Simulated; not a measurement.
# H6Ir2, r2SCAN: a self-consistent calculation at fixed positions

Program: an electronic-structure code (development build), plane waves with its own PAW datasets. The cell is a known structure type with other elements put in, then strained and with its atoms displaced. It was generated, and needn't be a real material.

## Input

Lengths are in Å, energies in eV and positions fractional. Keys for the starting density, mixing and convergence are left out.

```yaml
crystal:
  lattice:
    - [4.277808, -0.001965, -0.012359]
    - [-0.001965, 4.074714, -0.003938]
    - [-0.012359, -0.003938, 4.127842]
  atoms:
    - { symbol: H, position: [0.240669, 0.00119, 0.509388] }
    - { symbol: H, position: [0.491224, 0.749385, 0.998337] }
    - { symbol: H, position: [0.756765, 0.011764, 0.505721] }
    - { symbol: H, position: [0.500091, 0.246009, 0.987506] }
    - { symbol: H, position: [0.989928, 0.490551, 0.740299] }
    - { symbol: H, position: [0.994525, 0.498611, 0.261546] }
    - { symbol: Ir, position: [0.992621, 0.000723, 0.983954] }
    - { symbol: Ir, position: [0.492858, 0.512382, 0.484758] }
kpoints:
  mp_grid: { grid: [4, 5, 4], shift: [0.5, 0.5, 0.5] }
magnetization:
  spin_polarized: false
scf:
  occupations: { method: fermi_dirac }
  lower_state_search: "off"
hamiltonian:
  pseudopotentials: { kind: paw }
  xc: r2scan
basis:
  ecutwfc: 500
```

## Result

- Free energy: -23983.2475 eV per cell, -2997.9059 eV per atom (its zero depends on the PAW datasets)
- Energy extrapolated to zero smearing: -23983.2015 eV per cell
- Valence electrons: 40
- k-points at the start of the run: 40
- Spin: not polarised

Electrons near each atom are the smooth valence density's integral over a sphere (radii in Å: H 0.66, Ir 1.40). The spheres may overlap, only waves up to 11 Å⁻¹ are summed, and the values aren't ionic charges.

| Atom | Electrons |
|---|---|
| H 1 | 0.49 |
| H 2 | 0.49 |
| H 3 | 0.49 |
| H 4 | 0.48 |
| H 5 | 0.49 |
| H 6 | 0.49 |
| Ir 7 | 15.45 |
| Ir 8 | 15.45 |

Long-wave Fourier components of the smooth valence density, as the integral over the cell of the density times exp(-iG·r), in electrons:

| h k l | d, Å | Re | Im |
|---|---|---|---|
| 1 0 0 | 4.278 | 0.08 | 0.05 |
| 0 0 1 | 4.128 | -0.11 | 0.21 |
| 0 1 0 | 4.075 | 0.05 | 0.81 |
| 1 0 -1 | 2.979 | 18.3 | -1.07 |
| 1 0 1 | 2.962 | 18.0 | 2.78 |
| 1 -1 0 | 2.952 | 18.2 | 1.70 |
| 1 1 0 | 2.949 | 18.4 | -0.03 |
| 0 1 -1 | 2.903 | 17.8 | -2.74 |
| 0 1 1 | 2.897 | 18.1 | 1.23 |
| 1 1 -1 | 2.406 | 0.03 | 0.52 |
| 1 -1 -1 | 2.404 | -0.03 | -0.59 |
| 1 -1 1 | 2.398 | 0.13 | -0.48 |
| 1 1 1 | 2.393 | -0.05 | 0.63 |
| 2 0 0 | 2.139 | 13.5 | 1.28 |

This state isn't known to be the ground state.
